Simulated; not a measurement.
# TiOs, a composed functional: a self-consistent calculation at fixed positions

Program: an electronic-structure code (development build), plane waves with its own PAW datasets. The cell matches entry 1537945 of the Crystallography Open Database, at 0.995 times its volume per atom.

## Input

Lengths are in Å, energies in eV and positions fractional. Keys for the starting density, mixing and convergence are left out.

```yaml
crystal:
  lattice:
    - [3.075131, 0.0, 0.0]
    - [0.0, 3.075131, 0.0]
    - [0.0, 0.0, 3.075131]
  atoms:
    - { symbol: Ti, position: [0.5, 0.5, 0.5] }
    - { symbol: Os, position: [0.0, 0.0, 0.0] }
kpoints:
  mp_grid: { grid: [4, 4, 4], shift: [0, 0, 0] }
magnetization:
  spin_polarized: false
scf:
  occupations: { method: fermi_dirac }
hamiltonian:
  pseudopotentials: { kind: paw }
  xc: { preset: r2scan0, exx: 0.09 }
basis:
  ecutwfc: 500
```

## Result

The hybrid ran on the mesh above. Its free energy and density were then corrected to a 6×6×6 mesh, by adding the change that an r2SCAN run showed between the two meshes.

- Free energy: -13901.7346 eV per cell, -6950.8673 eV per atom (its zero depends on the PAW datasets)
- Valence electrons: 28
- k-points at the start of the run: 10
- Spin: not polarised

Electrons near each atom are the smooth valence density's integral over a sphere (radii in Å: Ti 1.40, Os 1.40). The spheres may overlap, only waves up to 11 Å⁻¹ are summed, and the values aren't ionic charges.

| Atom | Electrons |
|---|---|
| Ti 1 | 11.31 |
| Os 2 | 15.04 |

Long-wave Fourier components of the smooth valence density, as its integral over the cell times exp(-iG·r), in electrons:

| h k l | d, Å | Re | Im |
|---|---|---|---|
| 0 0 1 | 3.075 | 1.93 | 0.00 |
| 0 1 0 | 3.075 | 1.93 | 0.00 |
| 1 0 0 | 3.075 | 1.93 | 0.00 |
| 0 1 1 | 2.174 | 11.1 | 0.00 |
| 0 1 -1 | 2.174 | 11.1 | 0.00 |
| 1 0 1 | 2.174 | 11.1 | 0.00 |
| 1 0 -1 | 2.174 | 11.1 | 0.00 |
| 1 1 0 | 2.174 | 11.1 | 0.00 |
| 1 -1 0 | 2.174 | 11.1 | 0.00 |
| 1 1 1 | 1.775 | -0.06 | 0.00 |
| 1 1 -1 | 1.775 | -0.06 | 0.00 |
| 1 -1 1 | 1.775 | -0.06 | 0.00 |
| 1 -1 -1 | 1.775 | -0.06 | 0.00 |
| 0 0 2 | 1.538 | 5.79 | 0.00 |

This state isn't known to be the ground state.
